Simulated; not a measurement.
# H4Se8Sn, a composed functional: a self-consistent calculation at fixed positions

Program: an electronic-structure code (development build), plane waves with its own PAW datasets. The cell is a known structure type with other elements put in, at an estimated volume. It was generated, and needn't be a real material.

## Input

Lengths are in Å, energies in eV and positions fractional. Keys for the starting density, mixing and convergence are left out.

```yaml
crystal:
  lattice:
    - [0.0, 6.983927, 0.0]
    - [3.522359, -3.491963, 4.959434]
    - [3.522359, 3.491963, -4.959434]
  atoms:
    - { symbol: H, position: [0.703, 0.892, 0.108] }
    - { symbol: H, position: [0.081, 0.892, 0.108] }
    - { symbol: H, position: [0.099, 0.886, 0.688] }
    - { symbol: H, position: [0.099, 0.312, 0.114] }
    - { symbol: Se, position: [0.401, 0.138, 0.862] }
    - { symbol: Se, position: [0.875, 0.138, 0.862] }
    - { symbol: Se, position: [0.864, 0.15, 0.422] }
    - { symbol: Se, position: [0.864, 0.578, 0.85] }
    - { symbol: Se, position: [0.92, 0.637, 0.363] }
    - { symbol: Se, position: [0.354, 0.637, 0.363] }
    - { symbol: Se, position: [0.365, 0.638, 0.908] }
    - { symbol: Se, position: [0.365, 0.092, 0.362] }
    - { symbol: Sn, position: [0.5, 0.5, 0.5] }
kpoints:
  mp_grid: { grid: [3, 3, 3], shift: [0.0, 0.0, 0.0] }
magnetization:
  spin_polarized: false
scf:
  occupations: { method: fermi_dirac }
  lower_state_search: "off"
hamiltonian:
  pseudopotentials: { kind: paw }
  xc: { exchange: r2scan, correlation: pbesol }
basis:
  ecutwfc: 500
```

## Result

- Free energy: -49970.8961 eV per cell, -3843.9151 eV per atom (its zero depends on the PAW datasets)
- Energy extrapolated to zero smearing: -49970.7301 eV per cell
- Valence electrons: 146
- k-points at the start of the run: 8
- Spin: not polarised

Electrons near each atom are the smooth valence density's integral over a sphere (radii in Å: H 0.66, Se 1.40, Sn 1.40). The spheres may overlap, only waves up to 11 Å⁻¹ are summed, and the values aren't ionic charges.

| Atom | Electrons |
|---|---|
| H 1 | 0.42 |
| H 2 | 0.42 |
| H 3 | 0.42 |
| H 4 | 0.42 |
| Se 5 | 14.59 |
| Se 6 | 14.59 |
| Se 7 | 14.58 |
| Se 8 | 14.58 |
| Se 9 | 14.98 |
| Se 10 | 14.98 |
| Se 11 | 15.00 |
| Se 12 | 15.00 |
| Sn 13 | 12.66 |

Long-wave Fourier components of the smooth valence density, as its integral over the cell times exp(-iG·r), in electrons:

| h k l | d, Å | Re | Im |
|---|---|---|---|
| 0 0 1 | 5.744 | -11.6 | 0.94 |
| 0 1 0 | 5.744 | -11.6 | -0.94 |
| 1 0 0 | 5.710 | -7.65 | -3.21 |
| 1 -1 1 | 5.710 | -7.65 | 3.21 |
| 1 0 1 | 4.960 | -5.82 | 0.00 |
| 1 -1 0 | 4.960 | -5.82 | 0.00 |
| 0 1 -1 | 4.959 | -3.76 | 0.26 |
| 0 1 1 | 3.522 | 12.5 | 0.00 |
| 1 0 -1 | 3.507 | 11.4 | -1.70 |
| 1 1 0 | 3.507 | 11.4 | -1.70 |
| 1 -2 1 | 3.507 | 11.4 | 1.70 |
| 1 -1 2 | 3.507 | 11.4 | 1.70 |
| 2 -1 1 | 3.492 | 11.6 | 0.00 |
| 1 0 2 | 2.998 | -5.77 | 0.15 |

This state isn't known to be the ground state.
